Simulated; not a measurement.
# Cm2Cl6, PBE: a self-consistent calculation at fixed positions

Program: an electronic-structure code (development build), plane waves with its own PAW datasets. The cell matches entry 4031518 of the Crystallography Open Database, at 0.996 times its volume per atom.

## Input

Lengths are in Å, energies in eV and positions fractional. Keys for the starting density, mixing and convergence are left out.

```yaml
crystal:
  lattice:
    - [3.681834, 6.377122, 0.0]
    - [-3.681834, 6.377122, 0.0]
    - [0.0, 0.0, 4.178966]
  atoms:
    - { symbol: Cm, position: [0.3333, 0.3334, 0.25] }
    - { symbol: Cm, position: [0.6666, 0.6667, 0.75] }
    - { symbol: Cl, position: [0.3882, 0.9136, 0.25] }
    - { symbol: Cl, position: [0.0864, 0.3018, 0.75] }
    - { symbol: Cl, position: [0.6982, 0.3882, 0.25] }
    - { symbol: Cl, position: [0.6118, 0.0864, 0.75] }
    - { symbol: Cl, position: [0.9136, 0.6982, 0.25] }
    - { symbol: Cl, position: [0.3018, 0.6118, 0.75] }
kpoints:
  mp_grid: { grid: [3, 3, 4], shift: [0.0, 0.0, 0.0] }
magnetization:
  spin_polarized: false
scf:
  occupations: { method: fermi_dirac }
  lower_state_search: "off"
hamiltonian:
  pseudopotentials: { kind: paw }
  xc: pbe
basis:
  ecutwfc: 420
```

## Result

- Free energy: -38871.9963 eV per cell, -4858.9995 eV per atom (its zero depends on the PAW datasets)
- Energy extrapolated to zero smearing: -38871.2154 eV per cell
- Valence electrons: 78
- k-points at the start of the run: 15
- Spin: not polarised

Electrons near each atom are the smooth valence density's integral over a sphere (radii in Å: Cm 1.40, Cl 1.28). The spheres may overlap, only waves up to 11 Å⁻¹ are summed, and the values aren't ionic charges.

| Atom | Electrons |
|---|---|
| Cm 1 | 15.31 |
| Cm 2 | 15.31 |
| Cl 3 | 6.24 |
| Cl 4 | 6.23 |
| Cl 5 | 6.23 |
| Cl 6 | 6.23 |
| Cl 7 | 6.24 |
| Cl 8 | 6.23 |

Long-wave Fourier components of the smooth valence density, as its integral over the cell times exp(-iG·r), in electrons:

| h k l | d, Å | Re | Im |
|---|---|---|---|
| 0 1 0 | 6.377 | -17.8 | 0.00 |
| 1 0 0 | 6.377 | -17.8 | 0.00 |
| 1 1 0 | 6.377 | -17.8 | 0.00 |
| 1 -1 0 | 3.682 | 12.8 | 0.01 |
| 1 2 0 | 3.682 | 12.8 | -0.01 |
| 2 1 0 | 3.682 | 12.8 | 0.01 |
| 0 1 1 | 3.495 | -12.0 | 0.01 |
| 0 1 -1 | 3.495 | 12.0 | -0.01 |
| 1 0 1 | 3.495 | -12.0 | -0.01 |
| 1 0 -1 | 3.495 | 12.0 | 0.01 |
| 1 1 1 | 3.495 | 12.0 | 0.00 |
| 1 1 -1 | 3.495 | -12.0 | 0.00 |
| 0 2 0 | 3.189 | -11.3 | 0.01 |
| 2 0 0 | 3.189 | -11.3 | -0.01 |

This state isn't known to be the ground state.
